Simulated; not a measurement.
# Yb4Si8Li4, a composed functional: a self-consistent calculation at fixed positions

Program: an electronic-structure code (development build), plane waves with its own PAW datasets. The cell is a known structure type with other elements put in, then strained and with its atoms displaced. It was generated, and needn't be a real material.

## Input

Lengths are in Å, energies in eV and positions fractional. Keys for the starting density, mixing and convergence are left out.

```yaml
crystal:
  lattice:
    - [7.828307, 0.276548, 0.242188]
    - [0.13524, 3.782894, 0.017248]
    - [0.321047, 0.046754, 10.316546]
  atoms:
    - { symbol: Yb, position: [0.128482, 0.265226, 0.342864] }
    - { symbol: Yb, position: [0.379562, 0.701607, 0.855385] }
    - { symbol: Yb, position: [0.652801, 0.243466, 0.128988] }
    - { symbol: Yb, position: [0.861947, 0.730807, 0.632386] }
    - { symbol: Si, position: [0.133567, 0.270599, 0.669952] }
    - { symbol: Si, position: [0.337425, 0.775052, 0.196927] }
    - { symbol: Si, position: [0.659894, 0.247204, 0.828706] }
    - { symbol: Si, position: [0.827679, 0.738675, 0.318232] }
    - { symbol: Si, position: [0.241889, 0.22973, 0.057175] }
    - { symbol: Si, position: [0.28692, 0.764199, 0.549008] }
    - { symbol: Si, position: [0.746484, 0.278813, 0.439287] }
    - { symbol: Si, position: [0.776868, 0.726713, 0.936927] }
    - { symbol: Li, position: [0.482995, 0.269773, 0.602822] }
    - { symbol: Li, position: [0.003387, 0.775213, 0.112391] }
    - { symbol: Li, position: [0.987552, 0.218131, 0.891761] }
    - { symbol: Li, position: [0.50081, 0.769564, 0.383309] }
kpoints:
  mp_grid: { grid: [3, 5, 2], shift: [0.5, 0.0, 0.0] }
magnetization:
  spin_polarized: false
scf:
  occupations: { method: methfessel_paxton, width: 0.0157 }
  lower_state_search: "off"
hamiltonian:
  pseudopotentials: { kind: paw }
  xc: { exchange: { pbe: 0.12, slater: 0.88 }, correlation: lyp }
basis:
  ecutwfc: 420
```

## Result

- Free energy: -59631.7916 eV per cell, -3726.9870 eV per atom (its zero depends on the PAW datasets)
- Energy extrapolated to zero smearing: -59631.7915 eV per cell
- Valence electrons: 140
- k-points at the start of the run: 16
- Spin: not polarised

Electrons near each atom are the smooth valence density's integral over a sphere (radii in Å: Yb 1.40, Si 1.40, Li 1.40). The spheres may overlap, only waves up to 11 Å⁻¹ are summed, and the values aren't ionic charges.

| Atom | Electrons |
|---|---|
| Yb 1 | 22.11 |
| Yb 2 | 22.08 |
| Yb 3 | 22.08 |
| Yb 4 | 22.11 |
| Si 5 | 3.26 |
| Si 6 | 3.34 |
| Si 7 | 3.43 |
| Si 8 | 3.50 |
| Si 9 | 3.30 |
| Si 10 | 3.27 |
| Si 11 | 3.47 |
| Si 12 | 3.44 |
| Li 13 | 2.94 |
| Li 14 | 2.94 |
| Li 15 | 2.96 |
| Li 16 | 3.08 |

Long-wave Fourier components of the smooth valence density, as its integral over the cell times exp(-iG·r), in electrons:

| h k l | d, Å | Re | Im |
|---|---|---|---|
| 0 0 1 | 10.302 | 1.39 | -1.46 |
| 1 0 0 | 7.802 | 1.01 | 4.22 |
| 1 0 1 | 6.413 | -30.7 | -3.74 |
| 1 0 -1 | 6.043 | -28.0 | 6.05 |
| 0 0 2 | 5.151 | -13.0 | -1.34 |
| 1 0 2 | 4.426 | 42.5 | 3.24 |
| 1 0 -2 | 4.182 | -47.2 | 9.44 |
| 2 0 0 | 3.901 | -10.8 | 2.44 |
| 0 1 0 | 3.776 | -8.36 | -0.84 |
| 2 0 1 | 3.725 | -52.5 | 1.43 |
| 2 0 -1 | 3.576 | 49.2 | -7.70 |
| 0 1 1 | 3.552 | -45.0 | -9.70 |
| 0 1 -1 | 3.538 | 46.1 | 1.45 |
| 1 1 0 | 3.497 | 1.20 | -0.52 |

This state isn't known to be the ground state.
